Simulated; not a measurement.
# F6CsBr, a composed functional: a self-consistent calculation at fixed positions

Program: an electronic-structure code (development build), plane waves with its own PAW datasets. The cell is strained, with displaced atoms. It was generated, and needn't be a real material.

## Input

Lengths are in Å, energies in eV and positions fractional. Keys for the starting density, mixing and convergence are left out.

```yaml
crystal:
  lattice:
    - [5.220873, 0.062608, -0.064467]
    - [-0.528901, 5.27936, 0.042585]
    - [-0.662577, -0.647043, 5.196531]
  atoms:
    - { symbol: F, position: [0.1204, 0.848829, 0.693792] }
    - { symbol: F, position: [0.686591, 0.095678, 0.827747] }
    - { symbol: F, position: [0.805165, 0.733671, 0.122098] }
    - { symbol: F, position: [0.888501, 0.185603, 0.268823] }
    - { symbol: F, position: [0.29342, 0.935278, 0.201179] }
    - { symbol: F, position: [0.157862, 0.311254, 0.935113] }
    - { symbol: Cs, position: [0.486169, 0.549807, 0.486013] }
    - { symbol: Br, position: [0.998807, 0.987868, 0.977467] }
kpoints:
  mp_grid: { grid: [2, 2, 2], shift: [0, 0, 0] }
magnetization:
  spin_polarized: false
scf:
  occupations: { method: fermi_dirac }
hamiltonian:
  pseudopotentials: { kind: paw }
  xc: { exchange: pbe, correlation: pbe, exx: { coeff: 0.397 } }
basis:
  ecutwfc: 420
```

## Result

The hybrid ran on the mesh above. Its free energy and density were then corrected to a 4×4×4 mesh, by adding the change that a PBE run showed between the two meshes.

- Free energy: -13304.7371 eV per cell, -1663.0921 eV per atom (its zero depends on the PAW datasets)
- Valence electrons: 58
- k-points at the start of the run: 8
- Spin: not polarised

Electrons near each atom are the smooth valence density's integral over a sphere (radii in Å: F 0.96, Cs 1.40, Br 1.40). The spheres may overlap, only waves up to 11 Å⁻¹ are summed, and the values aren't ionic charges.

| Atom | Electrons |
|---|---|
| F 1 | 6.76 |
| F 2 | 6.72 |
| F 3 | 6.72 |
| F 4 | 6.69 |
| F 5 | 6.73 |
| F 6 | 6.70 |
| Cs 7 | 6.70 |
| Br 8 | 7.10 |

Long-wave Fourier components of the smooth valence density, as its integral over the cell times exp(-iG·r), in electrons:

| h k l | d, Å | Re | Im |
|---|---|---|---|
| 0 1 0 | 5.250 | 13.4 | 0.77 |
| 0 0 1 | 5.192 | 11.2 | -2.73 |
| 1 0 0 | 5.143 | 9.76 | -0.26 |
| 1 0 -1 | 3.962 | 5.57 | 2.05 |
| 0 1 -1 | 3.925 | 6.02 | -4.32 |
| 1 -1 0 | 3.880 | 4.91 | 2.27 |
| 1 1 0 | 3.498 | 8.25 | -1.92 |
| 0 1 1 | 3.496 | 8.17 | -3.30 |
| 1 0 1 | 3.408 | 10.5 | 1.24 |
| 1 1 -1 | 3.175 | 0.85 | -0.41 |
| 1 -1 -1 | 3.150 | 2.80 | 4.42 |
| 1 -1 1 | 3.068 | 3.42 | 0.38 |
| 1 1 1 | 2.687 | -21.6 | 3.36 |
| 0 2 0 | 2.625 | -4.95 | 1.62 |

This state isn't known to be the ground state.
